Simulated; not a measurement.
# BH3, BLYP: a self-consistent calculation at fixed positions

Program: an electronic-structure code (development build), plane waves with its own PAW datasets. The system is an isolated atom, molecule or cluster in a periodic box.

## Input

Lengths are in Å, energies in eV and positions fractional. Keys for the starting density, mixing and convergence are left out.

```yaml
crystal:
  lattice:
    - [9.01694, 0.0, 0.0]
    - [0.0, 7.651768, 0.0]
    - [0.0, 0.0, 8.728021]
  atoms:
    - { symbol: B, position: [0.500671389, 0.496121232, 0.533450619] }
    - { symbol: H, position: [0.390435414, 0.482611042, 0.589870156] }
    - { symbol: H, position: [0.509593654, 0.539905946, 0.403359791] }
    - { symbol: H, position: [0.609564586, 0.460094054, 0.596640209] }
kpoints:
  mp_grid: { grid: [1, 1, 1], shift: [0.0, 0.0, 0.0] }
magnetization:
  spin_polarized: false
scf:
  occupations: { method: gaussian, width: 0.1192 }
  lower_state_search: "off"
hamiltonian:
  pseudopotentials: { kind: paw }
  xc: blyp
basis:
  ecutwfc: 420
```

## Result

- Free energy: -203.5149 eV per cell, -50.8787 eV per atom (its zero depends on the PAW datasets)
- Energy extrapolated to zero smearing: -203.5149 eV per cell
- Valence electrons: 6
- k-points at the start of the run: 1
- Spin: not polarised

Electrons near each atom are the smooth valence density's integral over a sphere (radii in Å: B 1.15, H 0.66). The spheres may overlap, only waves up to 11 Å⁻¹ are summed, and the values aren't ionic charges.

| Atom | Electrons |
|---|---|
| B 1 | 3.26 |
| H 2 | 0.87 |
| H 3 | 0.80 |
| H 4 | 0.83 |

Long-wave Fourier components of the smooth valence density, as its integral over the cell times exp(-iG·r), in electrons:

| h k l | d, Å | Re | Im |
|---|---|---|---|
| 1 0 0 | 9.017 | -5.13 | 0.07 |
| 0 0 1 | 8.728 | -5.00 | 1.06 |
| 0 1 0 | 7.652 | -5.46 | -0.17 |
| 1 0 1 | 6.271 | 4.30 | -0.80 |
| 1 0 -1 | 6.271 | 4.28 | 0.71 |
| 1 1 0 | 5.834 | 4.75 | 0.04 |
| 1 -1 0 | 5.834 | 4.59 | -0.14 |
| 0 1 1 | 5.754 | 4.94 | -0.84 |
| 0 1 -1 | 5.754 | 4.18 | 1.11 |
| 1 1 1 | 4.850 | -4.32 | 0.72 |
| 1 1 -1 | 4.850 | -3.64 | -0.80 |
| 1 -1 1 | 4.850 | -3.55 | 0.74 |
| 1 -1 -1 | 4.850 | -4.16 | -0.55 |
| 2 0 0 | 4.508 | 3.13 | -0.12 |

This state isn't known to be the ground state.
